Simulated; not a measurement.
# Cl4Nb2, PBE: a self-consistent calculation at fixed positions

Program: an electronic-structure code (development build), plane waves with its own PAW datasets. The cell is a known structure type with other elements put in, then strained and with its atoms displaced. It was generated, and needn't be a real material.

## Input

Lengths are in Å, energies in eV and positions fractional. Keys for the starting density, mixing and convergence are left out.

```yaml
crystal:
  lattice:
    - [0.194806, -0.01765, 5.421465]
    - [5.467167, -0.024252, 0.196967]
    - [2.613679, 4.993795, -2.628807]
  atoms:
    - { symbol: Cl, position: [0.122368, 0.079949, 0.233775] }
    - { symbol: Cl, position: [0.901709, 0.90121, 0.780315] }
    - { symbol: Cl, position: [0.390385, 0.325461, 0.77188] }
    - { symbol: Cl, position: [0.625423, 0.661502, 0.239947] }
    - { symbol: Nb, position: [0.244474, 0.999267, 0.999761] }
    - { symbol: Nb, position: [0.754053, 0.99486, 0.003223] }
kpoints:
  mp_grid: { grid: [4, 4, 4], shift: [0.5, 0.0, 0.5] }
magnetization:
  spin_polarized: false
scf:
  occupations: { method: fermi_dirac }
  lower_state_search: "off"
hamiltonian:
  pseudopotentials: { kind: paw }
  xc: pbe
basis:
  ecutwfc: 420
```

## Result

- Free energy: -13420.4051 eV per cell, -2236.7342 eV per atom (its zero depends on the PAW datasets)
- Energy extrapolated to zero smearing: -13420.3458 eV per cell
- Valence electrons: 54
- k-points at the start of the run: 32
- Spin: not polarised

Electrons near each atom are the smooth valence density's integral over a sphere (radii in Å: Cl 1.28, Nb 1.40). The spheres may overlap, only waves up to 11 Å⁻¹ are summed, and the values aren't ionic charges.

| Atom | Electrons |
|---|---|
| Cl 1 | 6.86 |
| Cl 2 | 6.87 |
| Cl 3 | 6.68 |
| Cl 4 | 6.60 |
| Nb 5 | 12.84 |
| Nb 6 | 12.74 |

Long-wave Fourier components of the smooth valence density, as its integral over the cell times exp(-iG·r), in electrons:

| h k l | d, Å | Re | Im |
|---|---|---|---|
| 0 0 1 | 4.997 | 22.8 | -0.31 |
| 0 1 0 | 4.806 | 23.5 | 0.69 |
| 0 1 1 | 4.772 | 24.1 | 0.15 |
| 1 0 -1 | 4.770 | 0.38 | -0.15 |
| 1 0 0 | 4.746 | 0.89 | -0.21 |
| 1 1 0 | 3.988 | 1.15 | -0.04 |
| 1 -1 -1 | 3.711 | 1.08 | -0.12 |
| 1 1 -1 | 3.134 | 14.4 | 0.42 |
| 1 1 1 | 3.101 | -13.3 | 0.70 |
| 1 -1 0 | 2.982 | 14.0 | -1.51 |
| 1 -1 -2 | 2.977 | -12.8 | 0.38 |
| 0 1 -1 | 2.854 | 11.5 | 0.34 |
| 1 0 -2 | 2.845 | 0.39 | 0.05 |
| 0 1 2 | 2.832 | 11.1 | 0.05 |

This state isn't known to be the ground state.
